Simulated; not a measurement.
# Sn2Ni2Cu4, PBE: a self-consistent calculation at fixed positions

Program: an electronic-structure code (development build), plane waves with its own PAW datasets. The cell is strained, with displaced atoms. It was generated, and needn't be a real material.

## Input

Lengths are in Å, energies in eV and positions fractional. Keys for the starting density, mixing and convergence are left out.

```yaml
crystal:
  lattice:
    - [-3.022289, 5.943663, 3.015569]
    - [3.011672, -0.010162, 3.025276]
    - [2.997701, 2.957632, 0.003809]
  atoms:
    - { symbol: Sn, position: [0.024474, 0.965087, 0.090029] }
    - { symbol: Sn, position: [0.496373, 0.504844, 0.002242] }
    - { symbol: Ni, position: [0.244852, 0.765228, 0.446207] }
    - { symbol: Ni, position: [0.699164, 0.257735, 0.444859] }
    - { symbol: Cu, position: [0.11162, 0.30812, 0.251065] }
    - { symbol: Cu, position: [0.630867, 0.839574, 0.234658] }
    - { symbol: Cu, position: [0.388371, 0.104264, 0.755527] }
    - { symbol: Cu, position: [0.88049, 0.693418, 0.796548] }
kpoints:
  mp_grid: { grid: [3, 5, 5], shift: [0.5, 0.5, 0.5] }
magnetization:
  spin_polarized: false
scf:
  occupations: { method: fermi_dirac }
  lower_state_search: "off"
hamiltonian:
  pseudopotentials: { kind: paw }
  xc: pbe
basis:
  ecutwfc: 420
```

## Result

- Free energy: -50225.2719 eV per cell, -6278.1590 eV per atom (its zero depends on the PAW datasets)
- Energy extrapolated to zero smearing: -50225.2148 eV per cell
- Valence electrons: 140
- k-points at the start of the run: 38
- Spin: not polarised

Electrons near each atom are the smooth valence density's integral over a sphere (radii in Å: Sn 1.40, Ni 1.38, Cu 1.40). The spheres may overlap, only waves up to 11 Å⁻¹ are summed, and the values aren't ionic charges.

| Atom | Electrons |
|---|---|
| Sn 1 | 12.93 |
| Sn 2 | 12.63 |
| Ni 3 | 17.80 |
| Ni 4 | 17.92 |
| Cu 5 | 19.21 |
| Cu 6 | 18.92 |
| Cu 7 | 19.05 |
| Cu 8 | 18.89 |

Long-wave Fourier components of the smooth valence density, as the integral over the cell of the density times exp(-iG·r), in electrons:

| h k l | d, Å | Re | Im |
|---|---|---|---|
| 1 0 0 | 6.932 | -4.01 | -0.79 |
| 0 1 0 | 3.641 | 10.3 | 6.06 |
| 0 1 1 | 3.620 | -7.62 | 6.77 |
| 1 0 1 | 3.582 | 4.41 | -2.54 |
| 1 -1 0 | 3.473 | 1.40 | -9.82 |
| 2 0 0 | 3.466 | -3.22 | -12.0 |
| 1 1 1 | 3.457 | -30.9 | -15.2 |
| 0 0 1 | 3.452 | -4.17 | -15.4 |
| 1 1 0 | 3.021 | -11.5 | -0.66 |
| 1 -1 -1 | 3.007 | -9.86 | 2.76 |
| 2 0 1 | 2.967 | -23.4 | 16.2 |
| 1 0 -1 | 2.757 | 3.51 | 7.71 |
| 2 -1 0 | 2.752 | 11.1 | 5.60 |
| 2 1 1 | 2.746 | -8.64 | -1.53 |

This state isn't known to be the ground state. Spin polarisation was switched off, and a magnetic state may lie much lower.
